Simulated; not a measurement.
# PbI2, PBE: a self-consistent calculation at fixed positions

Program: an electronic-structure code (development build), plane waves with its own PAW datasets. The cell matches entry 9009114 of the Crystallography Open Database, at 0.997 times its volume per atom.

## Input

Lengths are in Å, energies in eV and positions fractional. Keys for the starting density, mixing and convergence are left out.

```yaml
crystal:
  lattice:
    - [4.550392, 0.0, 0.0]
    - [-2.275196, 3.940759, 0.0]
    - [0.0, 0.0, 6.969941]
  atoms:
    - { symbol: Pb, position: [0.0, 0.0, 0.0] }
    - { symbol: I, position: [0.33333, 0.66667, 0.265] }
    - { symbol: I, position: [0.66667, 0.33333, 0.735] }
kpoints:
  mp_grid: { grid: [5, 5, 3], shift: [0.0, 0.0, 0.0] }
magnetization:
  spin_polarized: false
scf:
  occupations: { method: fermi_dirac, width: 0.0929 }
  lower_state_search: "off"
hamiltonian:
  pseudopotentials: { kind: paw }
  xc: pbe
basis:
  ecutwfc: 420
```

## Result

- Free energy: -26934.1755 eV per cell, -8978.0585 eV per atom (its zero depends on the PAW datasets)
- Energy extrapolated to zero smearing: -26934.1755 eV per cell
- Valence electrons: 48
- k-points at the start of the run: 12
- Spin: not polarised

Electrons near each atom are the smooth valence density's integral over a sphere (radii in Å: Pb 1.40, I 1.40). The spheres may overlap, only waves up to 11 Å⁻¹ are summed, and the values aren't ionic charges.

| Atom | Electrons |
|---|---|
| Pb 1 | 11.85 |
| I 2 | 15.09 |
| I 3 | 15.09 |

Long-wave Fourier components of the smooth valence density, as its integral over the cell times exp(-iG·r), in electrons:

| h k l | d, Å | Re | Im |
|---|---|---|---|
| 0 0 1 | 6.970 | 9.18 | 0.00 |
| 0 1 0 | 3.941 | -3.00 | 0.00 |
| 1 0 0 | 3.941 | -3.00 | 0.00 |
| 1 -1 0 | 3.941 | -3.00 | 0.00 |
| 0 0 2 | 3.485 | -13.8 | 0.00 |
| 0 1 1 | 3.430 | 28.8 | 0.00 |
| 0 1 -1 | 3.430 | -9.96 | 0.00 |
| 1 0 1 | 3.430 | -9.96 | 0.00 |
| 1 0 -1 | 3.430 | 28.8 | 0.00 |
| 1 -1 1 | 3.430 | 28.8 | 0.00 |
| 1 -1 -1 | 3.430 | -9.96 | 0.00 |
| 0 1 2 | 2.611 | 12.3 | 0.00 |
| 0 1 -2 | 2.611 | 17.9 | 0.00 |
| 1 0 2 | 2.611 | 17.9 | 0.00 |

This state isn't known to be the ground state.
